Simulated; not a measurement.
# LiMn2Bi2, r2SCAN: a self-consistent calculation at fixed positions

Program: an electronic-structure code (development build), plane waves with its own PAW datasets. The cell is a known structure type with other elements put in, at an estimated volume. It was generated, and needn't be a real material.

## Input

Lengths are in Å, energies in eV and positions fractional. Keys for the starting density, mixing and convergence are left out.

```yaml
crystal:
  lattice:
    - [4.449791, 0.0, 0.0]
    - [-2.224896, 3.853635, 0.0]
    - [0.0, 0.0, 7.320212]
  atoms:
    - { symbol: Li, position: [0.0, 0.0, 0.0] }
    - { symbol: Mn, position: [0.3333, 0.6667, 0.62] }
    - { symbol: Mn, position: [0.6667, 0.3333, 0.38] }
    - { symbol: Bi, position: [0.3333, 0.6667, 0.26] }
    - { symbol: Bi, position: [0.6667, 0.3333, 0.74] }
kpoints:
  mp_grid: { grid: [5, 5, 3], shift: [0.0, 0.0, 0.0] }
magnetization:
  spin_polarized: false
scf:
  occupations: { method: fermi_dirac, width: 0.0665 }
  lower_state_search: "off"
hamiltonian:
  pseudopotentials: { kind: paw }
  xc: r2scan
basis:
  ecutwfc: 500
```

## Result

- Free energy: -32830.5616 eV per cell, -6566.1123 eV per atom (its zero depends on the PAW datasets)
- Energy extrapolated to zero smearing: -32830.4763 eV per cell
- Valence electrons: 63
- k-points at the start of the run: 24
- Spin: not polarised

Electrons near each atom are the smooth valence density's integral over a sphere (radii in Å: Li 1.40, Mn 1.40, Bi 1.40). The spheres may overlap, only waves up to 11 Å⁻¹ are summed, and the values aren't ionic charges.

| Atom | Electrons |
|---|---|
| Li 1 | 2.33 |
| Mn 2 | 14.27 |
| Mn 3 | 14.27 |
| Bi 4 | 13.02 |
| Bi 5 | 13.02 |

Long-wave Fourier components of the smooth valence density, as its integral over the cell times exp(-iG·r), in electrons:

| h k l | d, Å | Re | Im |
|---|---|---|---|
| 0 0 1 | 7.320 | -19.5 | 0.00 |
| 0 1 0 | 3.854 | -19.8 | 0.00 |
| 1 0 0 | 3.854 | -19.8 | 0.00 |
| 1 -1 0 | 3.854 | -19.8 | 0.00 |
| 0 0 2 | 3.660 | -15.5 | 0.00 |
| 0 1 1 | 3.410 | 12.8 | 0.00 |
| 0 1 -1 | 3.410 | 8.28 | 0.00 |
| 1 0 1 | 3.410 | 8.28 | 0.00 |
| 1 0 -1 | 3.410 | 12.8 | 0.00 |
| 1 -1 1 | 3.410 | 12.8 | 0.00 |
| 1 -1 -1 | 3.410 | 8.29 | 0.00 |
| 0 1 2 | 2.654 | 22.8 | 0.00 |
| 0 1 -2 | 2.654 | -7.17 | 0.00 |
| 1 0 2 | 2.654 | -7.17 | 0.00 |

This state isn't known to be the ground state.
